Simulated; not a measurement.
# Ge2LiCr, r2SCAN0: a self-consistent calculation at fixed positions

Program: an electronic-structure code (development build), plane waves with its own PAW datasets. The cell is a known structure type with other elements put in, at an estimated volume. It was generated, and needn't be a real material.

## Input

Lengths are in Å, energies in eV and positions fractional. Keys for the starting density, mixing and convergence are left out.

```yaml
crystal:
  lattice:
    - [3.349266, 0.0, 0.0]
    - [-1.674633, 2.90055, 0.0]
    - [0.0, -1.933696, 5.553674]
  atoms:
    - { symbol: Ge, position: [0.2416, 0.4832, 0.7248] }
    - { symbol: Ge, position: [0.7584, 0.5168, 0.2752] }
    - { symbol: Li, position: [0.0, 0.0, 0.0] }
    - { symbol: Cr, position: [0.5, 0.0, 0.5] }
kpoints:
  mp_grid: { grid: [4, 5, 2], shift: [0, 0, 0] }
magnetization:
  spin_polarized: false
scf:
  occupations: { method: fermi_dirac }
hamiltonian:
  pseudopotentials: { kind: paw }
  xc: r2scan0
basis:
  ecutwfc: 500
```

## Result

The hybrid ran on the mesh above. Its free energy and density were then corrected to a 6×7×3 mesh, by adding the change that an r2SCAN run showed between the two meshes.

- Free energy: -12186.3899 eV per cell, -3046.5975 eV per atom (its zero depends on the PAW datasets)
- Valence electrons: 45
- k-points at the start of the run: 22
- Spin: not polarised

Electrons near each atom are the smooth valence density's integral over a sphere (radii in Å: Ge 1.40, Li 1.40, Cr 1.40). The spheres may overlap, only waves up to 11 Å⁻¹ are summed, and the values aren't ionic charges.

| Atom | Electrons |
|---|---|
| Ge 1 | 13.42 |
| Ge 2 | 13.42 |
| Li 3 | 3.22 |
| Cr 4 | 14.12 |

Long-wave Fourier components of the smooth valence density, as its integral over the cell times exp(-iG·r), in electrons:

| h k l | d, Å | Re | Im |
|---|---|---|---|
| 0 0 1 | 5.554 | -13.7 | 0.00 |
| 0 1 -1 | 2.858 | -6.32 | 0.00 |
| 1 0 0 | 2.858 | -6.32 | 0.00 |
| 1 -1 0 | 2.858 | -6.31 | 0.00 |
| 0 0 2 | 2.777 | -6.90 | 0.00 |
| 0 1 0 | 2.739 | -7.67 | 0.00 |
| 1 0 -1 | 2.739 | -7.69 | 0.00 |
| 1 -1 1 | 2.739 | -7.68 | 0.00 |
| 0 1 -2 | 2.380 | 25.7 | 0.00 |
| 1 0 1 | 2.380 | 25.7 | 0.00 |
| 1 -1 -1 | 2.380 | 25.7 | 0.00 |
| 0 1 1 | 2.188 | -1.57 | 0.00 |
| 1 0 -2 | 2.188 | -1.58 | 0.00 |
| 1 -1 2 | 2.188 | -1.58 | 0.00 |

This state isn't known to be the ground state.
